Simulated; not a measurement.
# K3OBr, RPBE: a self-consistent calculation at fixed positions

Program: an electronic-structure code (development build), plane waves with its own PAW datasets. The cell is a known structure type with other elements put in, then strained and with its atoms displaced. It was generated, and needn't be a real material.

## Input

Lengths are in Å, energies in eV and positions fractional. Keys for the starting density, mixing and convergence are left out.

```yaml
crystal:
  lattice:
    - [5.117444, 0.076428, 0.037248]
    - [0.076428, 5.263229, -0.019919]
    - [0.037248, -0.019919, 5.324177]
  atoms:
    - { symbol: K, position: [0.493185, 0.009348, 0.486515] }
    - { symbol: K, position: [0.021556, 0.496161, 0.486158] }
    - { symbol: K, position: [0.482175, 0.520865, 0.028701] }
    - { symbol: O, position: [0.462992, 0.510557, 0.516013] }
    - { symbol: Br, position: [0.011965, 0.984899, 0.03675] }
kpoints:
  mp_grid: { grid: [4, 4, 4], shift: [0.0, 0.5, 0.5] }
magnetization:
  spin_polarized: false
scf:
  occupations: { method: fermi_dirac }
  lower_state_search: "off"
hamiltonian:
  pseudopotentials: { kind: paw }
  xc: rpbe
basis:
  ecutwfc: 420
```

## Result

- Free energy: -7988.6618 eV per cell, -1597.7324 eV per atom (its zero depends on the PAW datasets)
- Energy extrapolated to zero smearing: -7988.6616 eV per cell
- Valence electrons: 40
- k-points at the start of the run: 32
- Spin: not polarised

Electrons near each atom are the smooth valence density's integral over a sphere (radii in Å: K 1.40, O 0.95, Br 1.40). The spheres may overlap, only waves up to 11 Å⁻¹ are summed, and the values aren't ionic charges.

| Atom | Electrons |
|---|---|
| K 1 | 7.88 |
| K 2 | 7.97 |
| K 3 | 7.88 |
| O 4 | 5.58 |
| Br 5 | 6.10 |

Long-wave Fourier components of the smooth valence density, as the integral over the cell of the density times exp(-iG·r), in electrons:

| h k l | d, Å | Re | Im |
|---|---|---|---|
| 0 0 1 | 5.324 | -7.91 | -3.16 |
| 0 1 0 | 5.261 | -7.68 | 1.26 |
| 1 0 0 | 5.115 | -7.54 | -3.79 |
| 0 1 -1 | 3.757 | 3.36 | 1.71 |
| 0 1 1 | 3.728 | 3.63 | 0.89 |
| 1 1 0 | 3.723 | 3.42 | 1.57 |
| 1 0 1 | 3.716 | 3.19 | 0.87 |
| 1 0 -1 | 3.662 | 3.43 | 1.68 |
| 1 -1 0 | 3.615 | 2.96 | 2.60 |
| 1 1 1 | 3.058 | 13.7 | -1.70 |
| 1 1 -1 | 3.044 | 13.6 | -1.18 |
| 1 -1 1 | 3.012 | 13.3 | -1.12 |
| 1 -1 -1 | 2.969 | 13.1 | -0.67 |
| 0 0 2 | 2.662 | 19.1 | -1.82 |

This state isn't known to be the ground state.
